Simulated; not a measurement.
# Te2OsSc6, PBE: a self-consistent calculation at fixed positions

Program: an electronic-structure code (development build), plane waves with its own PAW datasets. The cell is disordered. It was generated, and needn't be a real material.

## Input

Lengths are in Å, energies in eV and positions fractional. Keys for the starting density, mixing and convergence are left out.

```yaml
crystal:
  lattice:
    - [6.765786, 0.402994, 0.239148]
    - [-0.739494, 5.081118, -0.232036]
    - [0.107296, -0.48929, 5.716158]
  atoms:
    - { symbol: Te, position: [0.077841, 0.043772, 0.183377] }
    - { symbol: Te, position: [0.05616, 0.543775, 0.174458] }
    - { symbol: Os, position: [0.838979, 0.193771, 0.907435] }
    - { symbol: Sc, position: [0.176845, 0.094061, 0.638958] }
    - { symbol: Sc, position: [0.32139, 0.637516, 0.80872] }
    - { symbol: Sc, position: [0.683621, 0.711043, 0.080438] }
    - { symbol: Sc, position: [0.447583, 0.198377, 0.028846] }
    - { symbol: Sc, position: [0.910788, 0.600168, 0.632644] }
    - { symbol: Sc, position: [0.596557, 0.102487, 0.486803] }
kpoints:
  mp_grid: { grid: [3, 4, 3], shift: [0.5, 0.0, 0.5] }
magnetization:
  spin_polarized: false
scf:
  occupations: { method: fermi_dirac }
  lower_state_search: "off"
hamiltonian:
  pseudopotentials: { kind: paw }
  xc: pbe
basis:
  ecutwfc: 420
```

## Result

- Free energy: -38155.4877 eV per cell, -4239.4986 eV per atom (its zero depends on the PAW datasets)
- Energy extrapolated to zero smearing: -38155.2973 eV per cell
- Valence electrons: 114
- k-points at the start of the run: 19
- Spin: not polarised

Electrons near each atom are the smooth valence density's integral over a sphere (radii in Å: Te 1.40, Os 1.40, Sc 1.40). The spheres may overlap, only waves up to 11 Å⁻¹ are summed, and the values aren't ionic charges.

| Atom | Electrons |
|---|---|
| Te 1 | 14.60 |
| Te 2 | 14.59 |
| Os 3 | 15.00 |
| Sc 4 | 9.82 |
| Sc 5 | 9.72 |
| Sc 6 | 9.69 |
| Sc 7 | 9.83 |
| Sc 8 | 9.64 |
| Sc 9 | 9.48 |

Long-wave Fourier components of the smooth valence density, as its integral over the cell times exp(-iG·r), in electrons:

| h k l | d, Å | Re | Im |
|---|---|---|---|
| 1 0 0 | 6.752 | 20.5 | -0.49 |
| 0 0 1 | 5.684 | 22.2 | -1.13 |
| 0 1 0 | 5.078 | 6.72 | -10.4 |
| 1 0 1 | 4.431 | 0.92 | -5.25 |
| 1 0 -1 | 4.269 | 4.42 | 10.9 |
| 1 -1 0 | 4.226 | -6.94 | -3.21 |
| 0 1 -1 | 4.054 | -6.72 | -0.66 |
| 1 1 0 | 3.910 | -4.19 | 0.03 |
| 1 -1 1 | 3.625 | -1.15 | 3.54 |
| 0 1 1 | 3.566 | -1.81 | -5.11 |
| 2 0 0 | 3.376 | 6.82 | -7.24 |
| 1 1 -1 | 3.344 | 5.62 | -12.0 |
| 1 -1 -1 | 3.197 | 8.34 | 14.9 |
| 1 1 1 | 3.111 | 10.3 | 7.65 |

This state isn't known to be the ground state.
